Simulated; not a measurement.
# W2Co2O8, a composed functional: a self-consistent calculation at fixed positions

Program: an electronic-structure code (development build), plane waves with its own PAW datasets. The cell is a known structure type with other elements put in, at an estimated volume. It was generated, and needn't be a real material.

## Input

Lengths are in Å, energies in eV and positions fractional. Keys for the starting density, mixing and convergence are left out.

```yaml
crystal:
  lattice:
    - [4.68926594, 0.0, 0.0]
    - [0.72802172, 5.77102386, 0.0]
    - [-0.20964202, -0.12500101, 4.85844014]
  atoms:
    - { symbol: W, position: [0.02117, 0.17347, 0.25421] }
    - { symbol: W, position: [0.97883, 0.82653, 0.74579] }
    - { symbol: Co, position: [0.4953, 0.6601, 0.2453] }
    - { symbol: Co, position: [0.5047, 0.3399, 0.7547] }
    - { symbol: O, position: [0.249, 0.3519, 0.4239] }
    - { symbol: O, position: [0.751, 0.6481, 0.5761] }
    - { symbol: O, position: [0.2162, 0.8811, 0.4276] }
    - { symbol: O, position: [0.7838, 0.1189, 0.5724] }
    - { symbol: O, position: [0.7362, 0.3801, 0.097] }
    - { symbol: O, position: [0.2638, 0.6199, 0.903] }
    - { symbol: O, position: [0.779, 0.9073, 0.0502] }
    - { symbol: O, position: [0.221, 0.0927, 0.9498] }
kpoints:
  mp_grid: { grid: [4, 3, 4], shift: [0.0, 0.0, 0.5] }
magnetization:
  spin_polarized: false
scf:
  occupations: { method: fermi_dirac, width: 0.0121 }
  lower_state_search: "off"
hamiltonian:
  pseudopotentials: { kind: paw }
  xc: { exchange: slater, correlation: pbe }
basis:
  ecutwfc: 420
```

## Result

- Free energy: -34532.1796 eV per cell, -2877.6816 eV per atom (its zero depends on the PAW datasets)
- Energy extrapolated to zero smearing: -34532.1770 eV per cell
- Valence electrons: 110
- k-points at the start of the run: 24
- Spin: not polarised

Electrons near each atom are the smooth valence density's integral over a sphere (radii in Å: W 1.40, Co 1.39, O 0.95). The spheres may overlap, only waves up to 11 Å⁻¹ are summed, and the values aren't ionic charges.

| Atom | Electrons |
|---|---|
| W 1 | 13.89 |
| W 2 | 13.89 |
| Co 3 | 16.87 |
| Co 4 | 16.87 |
| O 5 | 5.73 |
| O 6 | 5.73 |
| O 7 | 5.72 |
| O 8 | 5.72 |
| O 9 | 5.70 |
| O 10 | 5.70 |
| O 11 | 5.70 |
| O 12 | 5.70 |

Long-wave Fourier components of the smooth valence density, as its integral over the cell times exp(-iG·r), in electrons:

| h k l | d, Å | Re | Im |
|---|---|---|---|
| 0 1 0 | 5.769 | -3.28 | 0.00 |
| 0 0 1 | 4.858 | 0.18 | 0.00 |
| 1 0 0 | 4.649 | -5.87 | 0.00 |
| 1 1 0 | 3.861 | 25.2 | 0.00 |
| 0 1 -1 | 3.764 | -4.69 | 0.00 |
| 0 1 1 | 3.670 | 4.82 | 0.00 |
| 1 0 -1 | 3.427 | 1.04 | 0.00 |
| 1 -1 0 | 3.419 | 26.2 | 0.00 |
| 1 0 1 | 3.294 | -5.05 | 0.00 |
| 1 1 -1 | 3.099 | 37.7 | 0.00 |
| 1 1 1 | 2.952 | -32.1 | 0.00 |
| 0 2 0 | 2.885 | -16.2 | 0.00 |
| 1 -1 -1 | 2.814 | -29.4 | 0.00 |
| 1 -1 1 | 2.778 | 27.8 | 0.00 |

This state isn't known to be the ground state.
